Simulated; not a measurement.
# Cd4P6Br2, r2SCAN: a self-consistent calculation at fixed positions

Program: an electronic-structure code (development build), plane waves with its own PAW datasets. The cell is a slab in vacuum. It was generated, and needn't be a real material.

## Input

Lengths are in Å, energies in eV and positions fractional. Keys for the starting density, mixing and convergence are left out.

```yaml
crystal:
  lattice:
    - [7.596101, 0.0, 0.0]
    - [0.529492, 6.320555, 0.0]
    - [0.0, 0.0, 14.380276]
  atoms:
    - { symbol: Cd, position: [0.067884, 0.064158, 0.317804] }
    - { symbol: Cd, position: [0.501165, 0.846456, 0.012898] }
    - { symbol: Cd, position: [0.929703, 0.589109, 0.121145] }
    - { symbol: Cd, position: [0.497352, 0.266628, 0.225944] }
    - { symbol: P, position: [0.782662, 0.013174, 0.420354] }
    - { symbol: P, position: [0.207314, 0.117092, 0.04118] }
    - { symbol: P, position: [0.004638, 0.989096, 0.140273] }
    - { symbol: P, position: [0.597127, 0.327978, 0.401646] }
    - { symbol: P, position: [0.20077, 0.448772, 0.103446] }
    - { symbol: P, position: [0.70045, 0.285733, 0.13723] }
    - { symbol: Br, position: [0.000348, 0.515566, 0.323709] }
    - { symbol: Br, position: [0.505402, 0.781098, 0.200021] }
kpoints:
  mp_grid: { grid: [3, 3, 1], shift: [0.5, 0.0, 0.0] }
magnetization:
  spin_polarized: false
scf:
  occupations: { method: fermi_dirac }
  lower_state_search: "off"
hamiltonian:
  pseudopotentials: { kind: paw }
  xc: r2scan
basis:
  ecutwfc: 500
```

## Result

- Free energy: -43205.3708 eV per cell, -3600.4476 eV per atom (its zero depends on the PAW datasets)
- Energy extrapolated to zero smearing: -43205.2282 eV per cell
- Valence electrons: 124
- k-points at the start of the run: 5
- Spin: not polarised

Electrons near each atom are the smooth valence density's integral over a sphere (radii in Å: Cd 1.40, P 1.39, Br 1.40). The spheres may overlap, only waves up to 11 Å⁻¹ are summed, and the values aren't ionic charges.

| Atom | Electrons |
|---|---|
| Cd 1 | 18.56 |
| Cd 2 | 18.52 |
| Cd 3 | 18.87 |
| Cd 4 | 19.01 |
| P 5 | 4.05 |
| P 6 | 4.36 |
| P 7 | 4.27 |
| P 8 | 4.01 |
| P 9 | 4.53 |
| P 10 | 4.73 |
| Br 11 | 6.03 |
| Br 12 | 6.05 |

Long-wave Fourier components of the smooth valence density, as its integral over the cell times exp(-iG·r), in electrons:

| h k l | d, Å | Re | Im |
|---|---|---|---|
| 0 0 1 | 14.380 | 34.0 | -81.2 |
| 1 0 0 | 7.570 | -0.61 | 2.74 |
| 0 0 2 | 7.190 | -12.2 | -18.7 |
| 1 0 1 | 6.698 | -13.2 | -9.28 |
| 1 0 -1 | 6.698 | -15.7 | 7.31 |
| 0 1 0 | 6.321 | 9.12 | -5.72 |
| 0 1 1 | 5.786 | -21.4 | 19.1 |
| 0 1 -1 | 5.786 | 11.2 | 21.0 |
| 1 0 2 | 5.213 | -2.79 | 8.94 |
| 1 0 -2 | 5.213 | -15.2 | -2.14 |
| 1 1 0 | 5.064 | -12.6 | -6.89 |
| 0 0 3 | 4.793 | 10.9 | -8.19 |
| 1 1 1 | 4.777 | -21.0 | -10.3 |
| 1 1 -1 | 4.777 | -30.9 | -11.1 |

This state isn't known to be the ground state.
